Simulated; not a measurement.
# Nd2Co2SiC, a composed functional: a self-consistent calculation at fixed positions

Program: an electronic-structure code (development build), plane waves with its own PAW datasets. The cell is strained, with displaced atoms. It was generated, and needn't be a real material.

## Input

Lengths are in Å, energies in eV and positions fractional. Keys for the starting density, mixing and convergence are left out.

```yaml
crystal:
  lattice:
    - [-1.867373, 3.177068, 4.561468]
    - [3.920352, 0.025858, 0.065232]
    - [1.906986, 3.19582, -4.556603]
  atoms:
    - { symbol: Nd, position: [0.33179, 0.806692, 0.699875] }
    - { symbol: Nd, position: [0.645958, 0.225161, 0.274907] }
    - { symbol: Co, position: [0.7975, 0.48904, 0.776269] }
    - { symbol: Co, position: [0.202329, 0.515773, 0.194105] }
    - { symbol: Si, position: [0.982901, 0.991541, 0.985489] }
    - { symbol: C, position: [0.523533, 0.50394, 0.546875] }
kpoints:
  mp_grid: { grid: [4, 5, 4], shift: [0.0, 0.5, 0.0] }
magnetization:
  spin_polarized: false
scf:
  occupations: { method: fermi_dirac }
  lower_state_search: "off"
hamiltonian:
  pseudopotentials: { kind: paw }
  xc: { exchange: { b88: 0.13, slater: 0.87 }, correlation: vwn5 }
basis:
  ecutwfc: 420
```

## Result

- Free energy: -25372.7713 eV per cell, -4228.7952 eV per atom (its zero depends on the PAW datasets)
- Energy extrapolated to zero smearing: -25372.1449 eV per cell
- Valence electrons: 70
- k-points at the start of the run: 42
- Spin: not polarised

Electrons near each atom are the smooth valence density's integral over a sphere (radii in Å: Nd 1.40, Co 1.39, Si 1.40, C 1.06). The spheres may overlap, only waves up to 11 Å⁻¹ are summed, and the values aren't ionic charges.

| Atom | Electrons |
|---|---|
| Nd 1 | 11.59 |
| Nd 2 | 11.52 |
| Co 3 | 17.55 |
| Co 4 | 16.76 |
| Si 5 | 3.45 |
| C 6 | 4.03 |

Long-wave Fourier components of the smooth valence density, as its integral over the cell times exp(-iG·r), in electrons:

| h k l | d, Å | Re | Im |
|---|---|---|---|
| 1 0 0 | 5.238 | -3.30 | -0.03 |
| 0 0 1 | 5.232 | 2.30 | 1.58 |
| 1 0 -1 | 4.590 | 21.9 | -2.11 |
| 0 1 0 | 3.647 | -24.6 | 0.20 |
| 1 -1 -1 | 3.562 | -19.7 | 2.36 |
| 0 1 1 | 3.357 | -15.6 | -0.69 |
| 1 -1 0 | 3.319 | -19.7 | -2.76 |
| 1 0 1 | 3.186 | -5.37 | -0.96 |
| 2 0 -1 | 2.760 | 18.1 | 0.03 |
| 1 0 -2 | 2.757 | 14.2 | -2.85 |
| 1 1 0 | 2.747 | 5.60 | -0.40 |
| 0 1 -1 | 2.725 | 4.81 | -0.38 |
| 1 -1 -2 | 2.674 | 7.23 | 1.47 |
| 2 -1 -1 | 2.656 | -2.43 | 1.58 |

This state isn't known to be the ground state.
